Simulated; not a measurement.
# Pt5Na, LDA with spin-orbit coupling: a self-consistent calculation at fixed positions

Program: an electronic-structure code (development build), plane waves with its own PAW datasets. The cell is a known structure type with other elements put in, then strained and with its atoms displaced. It was generated, and needn't be a real material.

## Input

Lengths are in Å, energies in eV and positions fractional. Keys for the starting density, mixing and convergence are left out.

```yaml
crystal:
  lattice:
    - [5.214229, -0.028203, -0.038876]
    - [-2.631539, 4.496623, 0.003117]
    - [-0.031435, -0.015239, 4.295011]
  atoms:
    - { symbol: Pt, position: [0.514209, 0.009581, 0.496229] }
    - { symbol: Pt, position: [0.491174, 0.509222, 0.531774] }
    - { symbol: Pt, position: [0.997129, 0.511979, 0.518649] }
    - { symbol: Pt, position: [0.326818, 0.669395, 0.99891] }
    - { symbol: Pt, position: [0.643879, 0.307162, 0.991242] }
    - { symbol: Na, position: [0.015901, 0.008441, 0.997193] }
kpoints:
  mp_grid: { grid: [4, 4, 4], shift: [0.5, 0.0, 0.5] }
magnetization:
  noncollinear: true
  spin_orbit: true
scf:
  occupations: { method: fermi_dirac, width: 0.1411 }
hamiltonian:
  pseudopotentials: { kind: paw_fr }
  xc: lda
basis:
  ecutwfc: 420
```

## Result

- Free energy: -62858.0538 eV per cell, -10476.3423 eV per atom (its zero depends on the PAW datasets)
- Energy extrapolated to zero smearing: -62857.9283 eV per cell
- Valence electrons: 99
- k-points at the start of the run: 32
- Spin: spinor wavefunctions, with every site's spin moment under 0.01 μB

Electrons near each atom are the smooth valence density's integral over a sphere (radii in Å: Pt 1.40, Na 1.40). The spheres may overlap, only waves up to 11 Å⁻¹ are summed, and the values aren't ionic charges.

| Atom | Electrons |
|---|---|
| Pt 1 | 17.38 |
| Pt 2 | 17.30 |
| Pt 3 | 17.29 |
| Pt 4 | 17.21 |
| Pt 5 | 17.21 |
| Na 6 | 8.40 |

Long-wave Fourier components of the smooth valence density, as its integral over the cell times exp(-iG·r), in electrons:

| h k l | d, Å | Re | Im |
|---|---|---|---|
| 1 -1 0 | 4.528 | -21.7 | 0.06 |
| 1 0 0 | 4.486 | -21.7 | -1.45 |
| 0 1 0 | 4.482 | -18.3 | -0.25 |
| 0 0 1 | 4.295 | -5.89 | 5.03 |
| 1 -1 -1 | 3.131 | 5.75 | -1.99 |
| 1 0 -1 | 3.128 | 5.83 | -1.45 |
| 0 1 -1 | 3.112 | 7.90 | 2.09 |
| 1 -1 1 | 3.102 | 6.42 | -0.14 |
| 0 1 1 | 3.090 | 8.42 | -5.71 |
| 1 0 1 | 3.077 | 5.23 | -3.31 |
| 2 -1 0 | 2.607 | 15.3 | -2.56 |
| 1 -2 0 | 2.605 | 15.2 | -1.34 |
| 1 1 0 | 2.580 | 14.9 | 3.94 |
| 2 -2 0 | 2.264 | 21.9 | 1.96 |

This state isn't known to be the ground state.
